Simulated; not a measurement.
# Mo2Se2, a composed functional +U: a self-consistent calculation at fixed positions

Program: an electronic-structure code (development build), plane waves with its own PAW datasets. The cell is a known structure type with other elements put in, then strained and with its atoms displaced. It was generated, and needn't be a real material.

## Input

Lengths are in Å, energies in eV and positions fractional. Keys for the starting density, mixing and convergence are left out.

```yaml
crystal:
  lattice:
    - [1.960418, 3.399083, -0.00594]
    - [-1.958997, 3.398263, -0.002719]
    - [-0.005256, -0.008159, 6.395822]
  atoms:
    - { symbol: Mo, position: [0.638656, 0.68933, 0.990057] }
    - { symbol: Mo, position: [0.357942, 0.300804, 0.50798] }
    - { symbol: Se, position: [0.66755, 0.679314, 0.393648] }
    - { symbol: Se, position: [0.334527, 0.337839, 0.866096] }
kpoints:
  mp_grid: { grid: [5, 5, 3], shift: [0.5, 0.5, 0.5] }
magnetization:
  spin_polarized: false
scf:
  occupations: { method: methfessel_paxton, width: 0.0717 }
  lower_state_search: "off"
hamiltonian:
  pseudopotentials: { kind: paw }
  xc: { exchange: r2scan, correlation: pbe }
  hubbard:
    projectors: all-electron-ortho-atomic
    sites: [{ species: Mo, l: d, u: 1.41, j: 0.42 }]
basis:
  ecutwfc: 500
```

## Result

- Free energy: -20884.3575 eV per cell, -5221.0894 eV per atom (its zero depends on the PAW datasets)
- Energy extrapolated to zero smearing: -20884.3577 eV per cell
- Valence electrons: 60
- k-points at the start of the run: 38
- Spin: not polarised

Electrons near each atom are the smooth valence density's integral over a sphere (radii in Å: Mo 1.40, Se 1.40). The spheres may overlap, only waves up to 11 Å⁻¹ are summed, and the values aren't ionic charges.

| Atom | Electrons |
|---|---|
| Mo 1 | 12.81 |
| Mo 2 | 13.04 |
| Se 3 | 15.65 |
| Se 4 | 15.77 |

Eigenvalues of the Hubbard occupation matrices (for one spin):

- Mo 1 4d: 0.39 0.47 0.49 0.67 0.74
- Mo 2 4d: 0.42 0.45 0.48 0.69 0.73

Long-wave Fourier components of the smooth valence density, as its integral over the cell times exp(-iG·r), in electrons:

| h k l | d, Å | Re | Im |
|---|---|---|---|
| 0 0 1 | 6.396 | -1.73 | 3.19 |
| 1 1 0 | 3.399 | -21.0 | 0.39 |
| 1 0 0 | 3.396 | -22.8 | -0.07 |
| 0 1 0 | 3.395 | -17.1 | 0.39 |
| 0 0 2 | 3.198 | 17.7 | 22.5 |
| 1 1 -1 | 3.004 | 14.7 | 0.51 |
| 1 0 -1 | 3.003 | -12.4 | -0.39 |
| 0 1 1 | 2.999 | 12.4 | -1.07 |
| 0 1 -1 | 2.998 | -13.5 | 2.28 |
| 1 1 1 | 2.998 | -10.6 | -0.28 |
| 1 0 1 | 2.996 | 13.2 | -3.09 |
| 1 1 -2 | 2.332 | -6.92 | 6.30 |
| 1 0 -2 | 2.331 | -6.90 | 11.5 |
| 0 1 2 | 2.328 | -5.77 | -5.78 |

This state isn't known to be the ground state.
